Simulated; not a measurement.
# Mo2Al2B2, r2SCAN: a self-consistent calculation at fixed positions

Program: an electronic-structure code (development build), plane waves with its own PAW datasets. The cell matches entry 1528606 of the Crystallography Open Database, at 1.043 times its volume per atom.

## Input

Lengths are in Å, energies in eV and positions fractional. Keys for the starting density, mixing and convergence are left out.

```yaml
crystal:
  lattice:
    - [3.257589, 0.0, 0.0]
    - [1.628794, -7.091747, 0.0]
    - [0.0, 0.0, -3.146028]
  atoms:
    - { symbol: Mo, position: [0.0891, 0.8218, 0.75] }
    - { symbol: Mo, position: [0.9109, 0.1782, 0.25] }
    - { symbol: Al, position: [0.304, 0.392, 0.75] }
    - { symbol: Al, position: [0.696, 0.608, 0.25] }
    - { symbol: B, position: [0.465, 0.07, 0.75] }
    - { symbol: B, position: [0.535, 0.93, 0.25] }
kpoints:
  mp_grid: { grid: [6, 3, 6], shift: [0.0, 0.0, 0.5] }
magnetization:
  spin_polarized: false
scf:
  occupations: { method: fermi_dirac, width: 0.0124 }
  lower_state_search: "off"
hamiltonian:
  pseudopotentials: { kind: paw }
  xc: r2scan
basis:
  ecutwfc: 500
```

## Result

- Free energy: -11331.8693 eV per cell, -1888.6449 eV per atom (its zero depends on the PAW datasets)
- Energy extrapolated to zero smearing: -11331.8688 eV per cell
- Valence electrons: 40
- k-points at the start of the run: 30
- Spin: not polarised

Electrons near each atom are the smooth valence density's integral over a sphere (radii in Å: Mo 1.40, Al 1.40, B 1.15). The spheres may overlap, only waves up to 11 Å⁻¹ are summed, and the values aren't ionic charges.

| Atom | Electrons |
|---|---|
| Mo 1 | 12.89 |
| Mo 2 | 12.89 |
| Al 3 | 2.41 |
| Al 4 | 2.41 |
| B 5 | 3.16 |
| B 6 | 3.16 |

Long-wave Fourier components of the smooth valence density, as its integral over the cell times exp(-iG·r), in electrons:

| h k l | d, Å | Re | Im |
|---|---|---|---|
| 0 1 0 | 7.092 | 12.0 | 0.00 |
| 0 2 0 | 3.546 | -8.66 | 0.00 |
| 1 0 0 | 3.175 | 10.5 | 0.00 |
| 1 1 0 | 3.175 | 10.5 | 0.00 |
| 0 1 1 | 2.876 | -11.7 | 0.00 |
| 0 1 -1 | 2.876 | 11.7 | 0.00 |
| 1 2 0 | 2.683 | -2.82 | 0.00 |
| 1 -1 0 | 2.683 | -2.82 | 0.00 |
| 0 3 0 | 2.364 | -10.5 | 0.00 |
| 0 2 1 | 2.353 | -7.59 | 0.00 |
| 0 2 -1 | 2.353 | 7.59 | 0.00 |
| 1 0 1 | 2.235 | 5.80 | 0.00 |
| 1 0 -1 | 2.235 | -5.80 | 0.00 |
| 1 1 1 | 2.235 | -5.80 | 0.00 |

This state isn't known to be the ground state.
